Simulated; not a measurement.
# Bi2K2O2, r2SCAN: a self-consistent calculation at fixed positions

Program: an electronic-structure code (development build), plane waves with its own PAW datasets. The cell is a known structure type with other elements put in, at an estimated volume. It was generated, and needn't be a real material.

## Input

Lengths are in Å, energies in eV and positions fractional. Keys for the starting density, mixing and convergence are left out.

```yaml
crystal:
  lattice:
    - [2.330393, 4.036356, 0.0]
    - [-2.330393, 4.036356, 0.0]
    - [0.0, 0.0, 8.60641]
  atoms:
    - { symbol: Bi, position: [0.3333, 0.3334, 0.75] }
    - { symbol: Bi, position: [0.6666, 0.6667, 0.25] }
    - { symbol: K, position: [0.3333, 0.3334, 0.25] }
    - { symbol: K, position: [0.6666, 0.6667, 0.75] }
    - { symbol: O, position: [0.0, 0.0, 0.0] }
    - { symbol: O, position: [0.0, 0.0, 0.5] }
kpoints:
  mp_grid: { grid: [5, 5, 2], shift: [0.0, 0.0, 0.0] }
magnetization:
  spin_polarized: false
scf:
  occupations: { method: fermi_dirac }
  lower_state_search: "off"
hamiltonian:
  pseudopotentials: { kind: paw }
  xc: r2scan
basis:
  ecutwfc: 500
```

## Result

- Free energy: -29031.0305 eV per cell, -4838.5051 eV per atom (its zero depends on the PAW datasets)
- Energy extrapolated to zero smearing: -29030.9247 eV per cell
- Valence electrons: 60
- k-points at the start of the run: 18
- Spin: not polarised

Electrons near each atom are the smooth valence density's integral over a sphere (radii in Å: Bi 1.40, K 1.40, O 0.95). The spheres may overlap, only waves up to 11 Å⁻¹ are summed, and the values aren't ionic charges.

| Atom | Electrons |
|---|---|
| Bi 1 | 12.78 |
| Bi 2 | 12.78 |
| K 3 | 8.09 |
| K 4 | 8.09 |
| O 5 | 5.27 |
| O 6 | 5.27 |

Long-wave Fourier components of the smooth valence density, as its integral over the cell times exp(-iG·r), in electrons:

| h k l | d, Å | Re | Im |
|---|---|---|---|
| 0 0 2 | 4.303 | -23.3 | 0.00 |
| 0 1 0 | 4.036 | -5.82 | 0.01 |
| 1 0 0 | 4.036 | -5.82 | -0.01 |
| 1 1 0 | 4.036 | -5.81 | 0.00 |
| 0 1 1 | 3.654 | 6.24 | 0.00 |
| 0 1 -1 | 3.654 | -6.24 | 0.00 |
| 1 0 1 | 3.654 | 6.24 | 0.00 |
| 1 0 -1 | 3.654 | -6.24 | 0.00 |
| 1 1 1 | 3.654 | -6.24 | 0.00 |
| 1 1 -1 | 3.654 | 6.24 | 0.00 |
| 0 1 2 | 2.944 | 21.4 | 0.00 |
| 0 1 -2 | 2.944 | 21.4 | 0.00 |
| 1 0 2 | 2.944 | 21.4 | 0.00 |
| 1 0 -2 | 2.944 | 21.4 | 0.00 |

This state isn't known to be the ground state.
